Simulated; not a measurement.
# Tm2O2Cl2, r2SCAN with spin-orbit coupling: a self-consistent calculation at fixed positions

Program: an electronic-structure code (development build), plane waves with its own PAW datasets. The cell is a known structure type with other elements put in, at an estimated volume. It was generated, and needn't be a real material.

## Input

Lengths are in Å, energies in eV and positions fractional. Keys for the starting density, mixing and convergence are left out.

```yaml
crystal:
  lattice:
    - [3.895138, 0.0, 0.0]
    - [0.0, 3.895138, 0.0]
    - [0.0, 0.0, 6.547985]
  atoms:
    - { symbol: Tm, position: [0.0, 0.5, 0.18], spin: 2, spin_axis: [0.465, -0.66755, 0.5815] }
    - { symbol: Tm, position: [0.5, 0.0, 0.82], spin: 2, spin_axis: [0.465, -0.66755, 0.5815] }
    - { symbol: O, position: [0.0, 0.0, 0.0] }
    - { symbol: O, position: [0.5, 0.5, 0.0] }
    - { symbol: Cl, position: [0.0, 0.5, 0.64] }
    - { symbol: Cl, position: [0.5, 0.0, 0.36] }
kpoints:
  mp_grid: { grid: [5, 5, 3], shift: [0.0, 0.0, 0.5] }
magnetization:
  noncollinear: true
  spin_orbit: true
scf:
  occupations: { method: gaussian, width: 0.0163 }
hamiltonian:
  pseudopotentials: { kind: paw_fr }
  xc: r2scan
basis:
  ecutwfc: 500
```

## Result

- Free energy: -29117.3782 eV per cell, -4852.8964 eV per atom (its zero depends on the PAW datasets)
- Energy extrapolated to zero smearing: -29117.3782 eV per cell
- Valence electrons: 72
- k-points at the start of the run: 38
- Spin: spinor wavefunctions
- Total spin moment of the cell: about (1.8, -2.6, 2.2) μB

Electrons near each atom are the smooth valence density's integral over a sphere (radii in Å: Tm 1.40, O 0.95, Cl 1.28). The spheres may overlap, only waves up to 11 Å⁻¹ are summed, and the values aren't ionic charges. The spin moments are the program's own, under a smooth weight round each atom that overlaps its neighbours', so an atom can show some of a neighbour's spin and they needn't add up to the total.

| Atom | Electrons | Spin moment (x, y, z), μB |
|---|---|---|
| Tm 1 | 20.73 | 0.85, -1.23, 1.07 |
| Tm 2 | 20.73 | 0.85, -1.23, 1.07 |
| O 3 | 5.76 | 0.04, -0.06, 0.05 |
| O 4 | 5.76 | 0.04, -0.06, 0.05 |
| Cl 5 | 6.31 | 0.00, 0.00, 0.00 |
| Cl 6 | 6.31 | 0.00, 0.00, 0.00 |

Long-wave Fourier components of the smooth valence density, as its integral over the cell times exp(-iG·r), in electrons:

| h k l | d, Å | Re | Im |
|---|---|---|---|
| 0 0 1 | 6.548 | 21.4 | 0.00 |
| 0 1 1 | 3.348 | 0.00 | 23.6 |
| 0 1 -1 | 3.348 | 0.00 | -23.6 |
| 1 0 1 | 3.348 | 0.00 | -23.6 |
| 1 0 -1 | 3.348 | 0.00 | 23.6 |
| 0 0 2 | 3.274 | -12.6 | 0.00 |
| 1 1 0 | 2.754 | -27.2 | 0.00 |
| 1 -1 0 | 2.754 | -27.2 | 0.00 |
| 1 1 1 | 2.539 | -0.42 | 0.00 |
| 1 1 -1 | 2.539 | -0.42 | 0.00 |
| 1 -1 1 | 2.539 | -0.42 | 0.00 |
| 1 -1 -1 | 2.539 | -0.42 | 0.00 |
| 0 1 2 | 2.506 | 0.00 | 26.6 |
| 0 1 -2 | 2.506 | 0.00 | -26.6 |

A later search on this cell and these settings reached a state 4.0 meV per atom lower, so the state above isn't the ground state. An open f shell has many self-consistent states, and a run often ends in a higher one.
